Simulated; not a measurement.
# Ca2Pt4, PBE0: a self-consistent calculation at fixed positions

Program: an electronic-structure code (development build), plane waves with its own PAW datasets. The cell is a known structure type with other elements put in, then strained and with its atoms displaced. It was generated, and needn't be a real material.

## Input

Lengths are in Å, energies in eV and positions fractional. Keys for the starting density, mixing and convergence are left out.

```yaml
crystal:
  lattice:
    - [0.027498, 3.7509, 3.70379]
    - [3.710645, 0.032704, 3.698584]
    - [3.711766, 3.746815, 0.031583]
  atoms:
    - { symbol: Ca, position: [0.974041, 0.980264, 0.01757] }
    - { symbol: Ca, position: [0.253694, 0.268348, 0.253294] }
    - { symbol: Pt, position: [0.616225, 0.607444, 0.637755] }
    - { symbol: Pt, position: [0.110115, 0.618088, 0.64927] }
    - { symbol: Pt, position: [0.635268, 0.632385, 0.117925] }
    - { symbol: Pt, position: [0.625683, 0.134025, 0.595169] }
kpoints:
  mp_grid: { grid: [3, 3, 3], shift: [0, 0, 0] }
magnetization:
  spin_polarized: false
scf:
  occupations: { method: fermi_dirac }
hamiltonian:
  pseudopotentials: { kind: paw }
  xc: pbe0
basis:
  ecutwfc: 420
```

## Result

The hybrid ran on the mesh above. Its free energy and density were then corrected to a 4×4×4 mesh, by adding the change that a PBE run showed between the two meshes.

- Free energy: -53730.1875 eV per cell, -8955.0313 eV per atom (its zero depends on the PAW datasets)
- Valence electrons: 92
- k-points at the start of the run: 14
- Spin: not polarised

Electrons near each atom are the smooth valence density's integral over a sphere (radii in Å: Ca 1.40, Pt 1.40). The spheres may overlap, only waves up to 11 Å⁻¹ are summed, and the values aren't ionic charges.

| Atom | Electrons |
|---|---|
| Ca 1 | 8.63 |
| Ca 2 | 8.62 |
| Pt 3 | 17.34 |
| Pt 4 | 17.38 |
| Pt 5 | 17.40 |
| Pt 6 | 17.36 |

Long-wave Fourier components of the smooth valence density, as its integral over the cell times exp(-iG·r), in electrons:

| h k l | d, Å | Re | Im |
|---|---|---|---|
| 1 1 1 | 4.313 | -11.9 | -11.0 |
| 1 0 0 | 4.271 | -11.7 | 14.7 |
| 0 0 1 | 4.265 | -11.5 | 12.3 |
| 0 1 0 | 4.263 | -14.9 | 11.8 |
| 1 0 1 | 3.732 | 3.06 | 0.84 |
| 0 1 1 | 3.697 | -2.61 | 0.95 |
| 1 1 0 | 3.685 | -0.48 | 2.88 |
| 1 1 2 | 2.637 | 9.11 | 0.97 |
| 2 1 1 | 2.635 | 9.41 | -1.40 |
| 1 2 1 | 2.619 | 9.46 | -3.21 |
| 1 -1 0 | 2.617 | 9.77 | -1.01 |
| 0 1 -1 | 2.610 | 9.55 | 7.44 |
| 1 0 -1 | 2.601 | 9.58 | -0.47 |
| 2 1 2 | 2.259 | 12.3 | -16.6 |

This state isn't known to be the ground state.
